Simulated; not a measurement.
# Ge4Ce4Cu4, PBE: a self-consistent calculation at fixed positions

Program: an electronic-structure code (development build), plane waves with its own PAW datasets. The cell matches entry 7221499 of the Crystallography Open Database, at 0.967 times its volume per atom.

## Input

Lengths are in Å, energies in eV and positions fractional. Keys for the starting density, mixing and convergence are left out.

```yaml
crystal:
  lattice:
    - [8.4852062, 0.0, 0.0]
    - [-2.12130155, 3.67420047, 0.0]
    - [0.0, 0.0, 7.80013718]
  atoms:
    - { symbol: Ge, position: [0.16665, 0.6667, 0.25] }
    - { symbol: Ge, position: [0.66665, 0.6667, 0.25] }
    - { symbol: Ge, position: [0.3333, 0.3333, 0.75] }
    - { symbol: Ge, position: [0.8333, 0.3333, 0.75] }
    - { symbol: Ce, position: [0.0, 0.0, 0.0] }
    - { symbol: Ce, position: [0.5, 0.0, 0.0] }
    - { symbol: Ce, position: [0.0, 0.0, 0.5] }
    - { symbol: Ce, position: [0.5, 0.0, 0.5] }
    - { symbol: Cu, position: [0.16665, 0.6667, 0.75] }
    - { symbol: Cu, position: [0.66665, 0.6667, 0.75] }
    - { symbol: Cu, position: [0.3333, 0.3333, 0.25] }
    - { symbol: Cu, position: [0.8333, 0.3333, 0.25] }
kpoints:
  mp_grid: { grid: [3, 5, 3], shift: [0.0, 0.0, 0.5] }
magnetization:
  spin_polarized: true
scf:
  occupations: { method: fermi_dirac, width: 0.0888 }
hamiltonian:
  pseudopotentials: { kind: paw }
  xc: pbe
basis:
  ecutwfc: 420
```

## Result

- Free energy: -69990.2614 eV per cell, -5832.5218 eV per atom (its zero depends on the PAW datasets)
- Energy extrapolated to zero smearing: -69989.9478 eV per cell
- Valence electrons: 180
- k-points at the start of the run: 16
- Spin: collinear
- Total spin moment of the cell: about 3.4 μB

Electrons near each atom are the smooth valence density's integral over a sphere (radii in Å: Ge 1.40, Ce 1.40, Cu 1.40). The spheres may overlap, only waves up to 11 Å⁻¹ are summed, and the values aren't ionic charges. The spin moments are the program's own, from other spheres that don't overlap.

| Atom | Electrons | Spin moment, μB |
|---|---|---|
| Ge 1 | 13.20 | -0.02 |
| Ge 2 | 13.20 | -0.02 |
| Ge 3 | 13.20 | -0.02 |
| Ge 4 | 13.20 | -0.02 |
| Ce 5 | 9.39 | 0.70 |
| Ce 6 | 9.39 | 0.70 |
| Ce 7 | 9.39 | 0.70 |
| Ce 8 | 9.39 | 0.70 |
| Cu 9 | 18.72 | 0.01 |
| Cu 10 | 18.72 | 0.01 |
| Cu 11 | 18.72 | 0.01 |
| Cu 12 | 18.72 | 0.01 |

Long-wave Fourier components of the smooth valence density, as its integral over the cell times exp(-iG·r), in electrons:

| h k l | d, Å | Re | Im |
|---|---|---|---|
| 0 0 2 | 3.900 | -82.3 | 0.00 |
| 2 0 0 | 3.674 | -28.8 | -0.02 |
| 2 -1 0 | 3.674 | -28.8 | -0.02 |
| 0 1 0 | 3.674 | -28.7 | 0.00 |
| 2 0 1 | 3.324 | 17.0 | 0.01 |
| 2 0 -1 | 3.324 | -17.0 | -0.01 |
| 2 -1 1 | 3.324 | -17.0 | -0.01 |
| 2 -1 -1 | 3.324 | 17.0 | 0.01 |
| 0 1 1 | 3.324 | -17.0 | 0.00 |
| 0 1 -1 | 3.324 | 17.0 | 0.00 |
| 2 0 2 | 2.674 | 60.1 | 0.01 |
| 2 0 -2 | 2.674 | 60.1 | 0.01 |
| 2 -1 2 | 2.674 | 60.1 | 0.01 |
| 2 -1 -2 | 2.674 | 60.1 | 0.01 |

This state isn't known to be the ground state. An open f shell has many self-consistent states, and a run often ends in a higher one.
